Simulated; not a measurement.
# Pd10Te20, a composed functional: a self-consistent calculation at fixed positions

Program: an electronic-structure code (development build), plane waves with its own PAW datasets. The cell is a slab in vacuum. It was generated, and needn't be a real material.

## Input

Lengths are in Å, energies in eV and positions fractional. Keys for the starting density, mixing and convergence are left out.

```yaml
crystal:
  lattice:
    - [3.973958, 0.0, 0.0]
    - [-0.058552, 5.046252, 0.0]
    - [0.0, 0.0, 41.944606]
  atoms:
    - { symbol: Pd, position: [0.929417, 0.997195, 0.013174] }
    - { symbol: Pd, position: [0.41686, 0.002683, 0.094717] }
    - { symbol: Pd, position: [0.946157, 0.99732, 0.175879] }
    - { symbol: Pd, position: [0.439547, 0.007242, 0.255356] }
    - { symbol: Pd, position: [0.927527, 0.993895, 0.335806] }
    - { symbol: Pd, position: [0.435996, 0.005378, 0.417414] }
    - { symbol: Pd, position: [0.938925, 0.016304, 0.497919] }
    - { symbol: Pd, position: [0.441659, 0.005619, 0.579339] }
    - { symbol: Pd, position: [0.953436, 0.014284, 0.659324] }
    - { symbol: Pd, position: [0.459761, 0.002318, 0.741837] }
    - { symbol: Te, position: [0.425379, 0.259519, 0.040364] }
    - { symbol: Te, position: [0.917651, 0.270221, 0.120971] }
    - { symbol: Te, position: [0.423866, 0.267456, 0.202814] }
    - { symbol: Te, position: [0.932235, 0.265413, 0.283373] }
    - { symbol: Te, position: [0.433283, 0.27292, 0.364334] }
    - { symbol: Te, position: [0.957666, 0.278047, 0.445672] }
    - { symbol: Te, position: [0.442913, 0.274576, 0.524658] }
    - { symbol: Te, position: [0.9365, 0.280914, 0.606269] }
    - { symbol: Te, position: [0.450039, 0.277275, 0.687217] }
    - { symbol: Te, position: [0.956715, 0.27546, 0.767876] }
    - { symbol: Te, position: [0.934097, 0.724834, 0.066783] }
    - { symbol: Te, position: [0.443038, 0.743188, 0.14847] }
    - { symbol: Te, position: [0.921692, 0.741671, 0.228417] }
    - { symbol: Te, position: [0.427334, 0.734453, 0.309227] }
    - { symbol: Te, position: [0.933278, 0.7406, 0.390419] }
    - { symbol: Te, position: [0.437129, 0.742606, 0.471961] }
    - { symbol: Te, position: [0.945264, 0.736339, 0.552447] }
    - { symbol: Te, position: [0.448885, 0.744827, 0.633204] }
    - { symbol: Te, position: [0.948795, 0.741625, 0.713623] }
    - { symbol: Te, position: [0.454523, 0.737123, 0.794476] }
kpoints:
  mp_grid: { grid: [5, 4, 1], shift: [0.0, 0.5, 0.0] }
magnetization:
  spin_polarized: false
scf:
  occupations: { method: fermi_dirac, width: 0.0578 }
  lower_state_search: "off"
hamiltonian:
  pseudopotentials: { kind: paw }
  xc: { exchange: r2scan, correlation: pbesol }
basis:
  ecutwfc: 500
```

## Result

- Free energy: -210031.3868 eV per cell, -7001.0462 eV per atom (its zero depends on the PAW datasets)
- Energy extrapolated to zero smearing: -210031.3136 eV per cell
- Valence electrons: 500
- k-points at the start of the run: 10
- Spin: not polarised

Electrons near each atom are the smooth valence density's integral over a sphere (radii in Å: Pd 1.40, Te 1.40). The spheres may overlap, only waves up to 11 Å⁻¹ are summed, and the values aren't ionic charges.

| Atom | Electrons |
|---|---|
| Pd 1 | 17.24 |
| Pd 2 | 17.57 |
| Pd 3 | 17.62 |
| Pd 4 | 17.61 |
| Pd 5 | 17.58 |
| Pd 6 | 17.56 |
| Pd 7 | 17.61 |
| Pd 8 | 17.55 |
| Pd 9 | 17.58 |
| Pd 10 | 17.56 |
| Te 11 | 14.11 |
| Te 12 | 14.15 |
| Te 13 | 14.18 |
| Te 14 | 14.18 |
| Te 15 | 14.14 |
| Te 16 | 14.18 |
| Te 17 | 14.17 |
| Te 18 | 14.17 |
| Te 19 | 14.15 |
| Te 20 | 14.02 |
| Te 21 | 14.11 |
| Te 22 | 14.18 |
| Te 23 | 14.19 |
| Te 24 | 14.17 |
| Te 25 | 14.16 |
| Te 26 | 14.16 |
| Te 27 | 14.15 |
| Te 28 | 14.16 |
| Te 29 | 14.13 |
| Te 30 | 14.00 |

Long-wave Fourier components of the smooth valence density, as its integral over the cell times exp(-iG·r), in electrons:

| h k l | d, Å | Re | Im |
|---|---|---|---|
| 0 0 1 | 41.945 | -91.3 | -63.7 |
| 0 0 2 | 20.972 | -31.6 | -85.5 |
| 0 0 3 | 13.982 | 15.4 | -59.6 |
| 0 0 4 | 10.486 | 25.8 | -20.4 |
| 0 0 5 | 8.389 | 5.50 | -1.55 |
| 0 0 6 | 6.991 | -11.4 | -5.97 |
| 0 0 7 | 5.992 | -11.2 | -22.3 |
| 0 0 8 | 5.243 | 6.10 | -20.2 |
| 0 1 0 | 5.046 | 125 | -3.11 |
| 0 1 1 | 5.010 | -21.2 | -22.4 |
| 0 1 -1 | 5.010 | -14.8 | 22.9 |
| 0 1 2 | 4.906 | -4.96 | -32.8 |
| 0 1 -2 | 4.906 | 5.61 | 16.0 |
| 0 1 3 | 4.747 | 13.4 | -18.6 |

This state isn't known to be the ground state.
